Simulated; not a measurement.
# Cu2Cl2Ba2, PBE: a self-consistent calculation at fixed positions

Program: an electronic-structure code (development build), plane waves with its own PAW datasets. The cell is a known structure type with other elements put in, at an estimated volume. It was generated, and needn't be a real material.

## Input

Lengths are in Å, energies in eV and positions fractional. Keys for the starting density, mixing and convergence are left out.

```yaml
crystal:
  lattice:
    - [2.338656, 4.050666, 0.0]
    - [-2.338656, 4.050666, 0.0]
    - [0.0, 0.0, 8.874031]
  atoms:
    - { symbol: Cu, position: [0.0, 0.0, 0.0] }
    - { symbol: Cu, position: [0.0, 0.0, 0.5] }
    - { symbol: Cl, position: [0.3333, 0.3334, 0.75] }
    - { symbol: Cl, position: [0.6666, 0.6667, 0.25] }
    - { symbol: Ba, position: [0.3333, 0.3334, 0.25] }
    - { symbol: Ba, position: [0.6666, 0.6667, 0.75] }
kpoints:
  mp_grid: { grid: [5, 5, 2], shift: [0.0, 0.0, 0.5] }
magnetization:
  spin_polarized: false
scf:
  occupations: { method: fermi_dirac }
  lower_state_search: "off"
hamiltonian:
  pseudopotentials: { kind: paw }
  xc: pbe
basis:
  ecutwfc: 420
```

## Result

- Free energy: -27312.0960 eV per cell, -4552.0160 eV per atom (its zero depends on the PAW datasets)
- Energy extrapolated to zero smearing: -27312.0959 eV per cell
- Valence electrons: 72
- k-points at the start of the run: 9
- Spin: not polarised

Electrons near each atom are the smooth valence density's integral over a sphere (radii in Å: Cu 1.40, Cl 1.28, Ba 1.40). The spheres may overlap, only waves up to 11 Å⁻¹ are summed, and the values aren't ionic charges.

| Atom | Electrons |
|---|---|
| Cu 1 | 18.18 |
| Cu 2 | 18.18 |
| Cl 3 | 6.38 |
| Cl 4 | 6.38 |
| Ba 5 | 7.45 |
| Ba 6 | 7.45 |

Long-wave Fourier components of the smooth valence density, as its integral over the cell times exp(-iG·r), in electrons:

| h k l | d, Å | Re | Im |
|---|---|---|---|
| 0 0 2 | 4.437 | 11.4 | 0.00 |
| 0 1 0 | 4.051 | 22.5 | 0.00 |
| 1 0 0 | 4.051 | 22.5 | 0.00 |
| 1 1 0 | 4.051 | 22.5 | 0.00 |
| 0 1 1 | 3.685 | -0.36 | 0.00 |
| 0 1 -1 | 3.685 | 0.36 | 0.00 |
| 1 0 1 | 3.685 | -0.36 | 0.00 |
| 1 0 -1 | 3.685 | 0.36 | 0.00 |
| 1 1 1 | 3.685 | 0.36 | 0.00 |
| 1 1 -1 | 3.685 | -0.36 | 0.00 |
| 0 1 2 | 2.991 | 36.2 | 0.00 |
| 0 1 -2 | 2.991 | 36.2 | 0.00 |
| 1 0 2 | 2.991 | 36.2 | 0.00 |
| 1 0 -2 | 2.991 | 36.2 | 0.00 |

This state isn't known to be the ground state.
